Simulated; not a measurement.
# Ni2Sb4, PBE: a self-consistent calculation at fixed positions

Program: an electronic-structure code (development build), plane waves with its own PAW datasets. The cell is a known structure type with other elements put in, at an estimated volume. It was generated, and needn't be a real material.

## Input

Lengths are in Å, energies in eV and positions fractional. Keys for the starting density, mixing and convergence are left out.

```yaml
crystal:
  lattice:
    - [5.876099, 0.0, 0.0]
    - [0.0, 6.586131, 0.0]
    - [0.0, 0.0, 3.221035]
  atoms:
    - { symbol: Ni, position: [0.0, 0.0, 0.0] }
    - { symbol: Ni, position: [0.5, 0.5, 0.5] }
    - { symbol: Sb, position: [0.1885, 0.3561, 0.0] }
    - { symbol: Sb, position: [0.8115, 0.6439, 0.0] }
    - { symbol: Sb, position: [0.6885, 0.1439, 0.5] }
    - { symbol: Sb, position: [0.3115, 0.8561, 0.5] }
kpoints:
  mp_grid: { grid: [3, 3, 6], shift: [0.5, 0.0, 0.0] }
magnetization:
  spin_polarized: false
scf:
  occupations: { method: fermi_dirac }
  lower_state_search: "off"
hamiltonian:
  pseudopotentials: { kind: paw }
  xc: pbe
basis:
  ecutwfc: 420
```

## Result

- Free energy: -37618.1090 eV per cell, -6269.6848 eV per atom (its zero depends on the PAW datasets)
- Energy extrapolated to zero smearing: -37618.0419 eV per cell
- Valence electrons: 96
- k-points at the start of the run: 16
- Spin: not polarised

Electrons near each atom are the smooth valence density's integral over a sphere (radii in Å: Ni 1.38, Sb 1.40). The spheres may overlap, only waves up to 11 Å⁻¹ are summed, and the values aren't ionic charges.

| Atom | Electrons |
|---|---|
| Ni 1 | 17.78 |
| Ni 2 | 17.78 |
| Sb 3 | 13.15 |
| Sb 4 | 13.15 |
| Sb 5 | 13.15 |
| Sb 6 | 13.15 |

Long-wave Fourier components of the smooth valence density, as its integral over the cell times exp(-iG·r), in electrons:

| h k l | d, Å | Re | Im |
|---|---|---|---|
| 1 1 0 | 4.385 | 20.7 | 0.00 |
| 1 -1 0 | 4.385 | 20.7 | 0.00 |
| 0 2 0 | 3.293 | 19.5 | 0.00 |
| 2 0 0 | 2.938 | 2.08 | 0.00 |
| 0 1 1 | 2.893 | 5.50 | 0.00 |
| 0 1 -1 | 2.893 | 5.50 | 0.00 |
| 1 2 0 | 2.873 | 30.6 | 0.00 |
| 1 -2 0 | 2.873 | -30.6 | 0.00 |
| 1 0 1 | 2.825 | 39.2 | 0.00 |
| 1 0 -1 | 2.825 | 39.2 | 0.00 |
| 2 1 0 | 2.683 | -17.6 | 0.00 |
| 2 -1 0 | 2.683 | 17.6 | 0.00 |
| 1 1 1 | 2.596 | -22.6 | 0.00 |
| 1 1 -1 | 2.596 | -22.6 | 0.00 |

This state isn't known to be the ground state.
